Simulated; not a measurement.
# Ru2Sn8Mg2, a composed functional: a self-consistent calculation at fixed positions

Program: an electronic-structure code (development build), plane waves with its own PAW datasets. The cell is strained, with displaced atoms. It was generated, and needn't be a real material.

## Input

Lengths are in Å, energies in eV and positions fractional. Keys for the starting density, mixing and convergence are left out.

```yaml
crystal:
  lattice:
    - [-0.082416, 6.740484, -0.1707]
    - [6.703627, -0.082416, 0.1282]
    - [3.20438, 3.470474, -5.630846]
  atoms:
    - { symbol: Ru, position: [0.245418, 0.247947, 0.509781] }
    - { symbol: Ru, position: [0.738605, 0.756577, 0.515331] }
    - { symbol: Sn, position: [0.708132, 0.513231, 0.268654] }
    - { symbol: Sn, position: [0.509705, 0.017747, 0.281862] }
    - { symbol: Sn, position: [0.008207, 0.207545, 0.28088] }
    - { symbol: Sn, position: [0.199844, 0.682505, 0.283211] }
    - { symbol: Sn, position: [0.790087, 0.300322, 0.737155] }
    - { symbol: Sn, position: [0.988055, 0.800764, 0.706889] }
    - { symbol: Sn, position: [0.501355, 0.984785, 0.711169] }
    - { symbol: Sn, position: [0.288221, 0.477884, 0.715645] }
    - { symbol: Mg, position: [0.002787, 0.002653, 0.998425] }
    - { symbol: Mg, position: [0.487101, 0.478965, 0.004199] }
kpoints:
  mp_grid: { grid: [3, 3, 3], shift: [0.0, 0.5, 0.5] }
magnetization:
  spin_polarized: false
scf:
  occupations: { method: methfessel_paxton, width: 0.0198 }
  lower_state_search: "off"
hamiltonian:
  pseudopotentials: { kind: paw }
  xc: { exchange: { slater: 0.35, rpbe: 0.65 }, correlation: pbe }
basis:
  ecutwfc: 420
```

## Result

- Free energy: -63151.5881 eV per cell, -5262.6323 eV per atom (its zero depends on the PAW datasets)
- Energy extrapolated to zero smearing: -63151.5881 eV per cell
- Valence electrons: 164
- k-points at the start of the run: 14
- Spin: not polarised

Electrons near each atom are the smooth valence density's integral over a sphere (radii in Å: Ru 1.40, Sn 1.40, Mg 1.40). The spheres may overlap, only waves up to 11 Å⁻¹ are summed, and the values aren't ionic charges.

| Atom | Electrons |
|---|---|
| Ru 1 | 15.23 |
| Ru 2 | 15.20 |
| Sn 3 | 12.28 |
| Sn 4 | 12.31 |
| Sn 5 | 12.34 |
| Sn 6 | 12.29 |
| Sn 7 | 12.32 |
| Sn 8 | 12.32 |
| Sn 9 | 12.34 |
| Sn 10 | 12.33 |
| Mg 11 | 9.06 |
| Mg 12 | 9.13 |

Long-wave Fourier components of the smooth valence density, as its integral over the cell times exp(-iG·r), in electrons:

| h k l | d, Å | Re | Im |
|---|---|---|---|
| 1 0 1 | 5.902 | -0.84 | 1.20 |
| 0 1 0 | 5.846 | -0.86 | -2.79 |
| 0 1 1 | 5.657 | -2.82 | -1.00 |
| 1 0 0 | 5.648 | 0.12 | 0.33 |
| 0 0 1 | 5.601 | -27.6 | 1.75 |
| 1 -1 0 | 4.804 | 14.5 | 2.48 |
| 1 1 1 | 4.695 | 17.1 | -2.14 |
| 1 -1 1 | 3.764 | -3.31 | 0.00 |
| 1 1 2 | 3.614 | -0.95 | 5.41 |
| 1 1 0 | 3.583 | -4.14 | 2.64 |
| 1 -1 -1 | 3.540 | -2.64 | -4.72 |
| 2 0 1 | 3.366 | 12.0 | 0.70 |
| 0 2 1 | 3.349 | 5.63 | -1.85 |
| 1 0 2 | 3.337 | -0.49 | -1.60 |

This state isn't known to be the ground state.
